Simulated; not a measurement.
# Ni4Cr2, a composed functional: a self-consistent calculation at fixed positions

Program: an electronic-structure code (development build), plane waves with its own PAW datasets. The cell is a known structure type with other elements put in, at an estimated volume. It was generated, and needn't be a real material.

## Input

Lengths are in Å, energies in eV and positions fractional. Keys for the starting density, mixing and convergence are left out.

```yaml
crystal:
  lattice:
    - [0.0, 3.143514, 3.143514]
    - [3.143514, 0.0, 3.143514]
    - [3.143514, 3.143514, 0.0]
  atoms:
    - { symbol: Ni, position: [0.625, 0.625, 0.625] }
    - { symbol: Ni, position: [0.125, 0.625, 0.625] }
    - { symbol: Ni, position: [0.625, 0.625, 0.125] }
    - { symbol: Ni, position: [0.625, 0.125, 0.625] }
    - { symbol: Cr, position: [0.0, 0.0, 0.0] }
    - { symbol: Cr, position: [0.25, 0.25, 0.25] }
kpoints:
  mp_grid: { grid: [3, 3, 3], shift: [0, 0, 0] }
magnetization:
  spin_polarized: false
scf:
  occupations: { method: fermi_dirac }
hamiltonian:
  pseudopotentials: { kind: paw }
  xc:
    exchange: hjs_pbesol
    correlation: pbesol
    exx: { coeff: 0.201, omega: 0.291 }
basis:
  ecutwfc: 420
```

## Result

The hybrid ran on the mesh above. Its free energy and density were then corrected to a 5×5×5 mesh, by adding the change that a PBEsol run showed between the two meshes.

- Free energy: -29951.3472 eV per cell, -4991.8912 eV per atom (its zero depends on the PAW datasets)
- Valence electrons: 100
- k-points at the start of the run: 4
- Spin: not polarised

Electrons near each atom are the smooth valence density's integral over a sphere (radii in Å: Ni 1.38, Cr 1.40). The spheres may overlap, only waves up to 11 Å⁻¹ are summed, and the values aren't ionic charges.

| Atom | Electrons |
|---|---|
| Ni 1 | 18.65 |
| Ni 2 | 18.65 |
| Ni 3 | 18.65 |
| Ni 4 | 18.65 |
| Cr 5 | 13.58 |
| Cr 6 | 13.58 |

Long-wave Fourier components of the smooth valence density, as the integral over the cell of the density times exp(-iG·r), in electrons:

| h k l | d, Å | Re | Im |
|---|---|---|---|
| 0 0 1 | 3.630 | -10.4 | 10.4 |
| 0 1 0 | 3.630 | -10.4 | 10.4 |
| 1 0 0 | 3.630 | -10.4 | 10.4 |
| 1 1 1 | 3.630 | -10.4 | -10.4 |
| 1 2 1 | 2.223 | 14.5 | 0.00 |
| 2 1 1 | 2.223 | 14.5 | 0.00 |
| 0 1 -1 | 2.223 | 14.5 | 0.00 |
| 1 0 -1 | 2.223 | 14.5 | 0.00 |
| 1 1 2 | 2.223 | 14.5 | 0.00 |
| 1 -1 0 | 2.223 | 14.5 | 0.00 |
| 0 1 2 | 1.896 | 20.2 | 20.2 |
| 0 2 1 | 1.896 | 20.2 | 20.2 |
| 1 0 2 | 1.896 | 20.2 | 20.2 |
| 1 1 -1 | 1.896 | 20.2 | -20.2 |

This state isn't known to be the ground state. Spin polarisation was switched off, and a magnetic state may lie much lower.
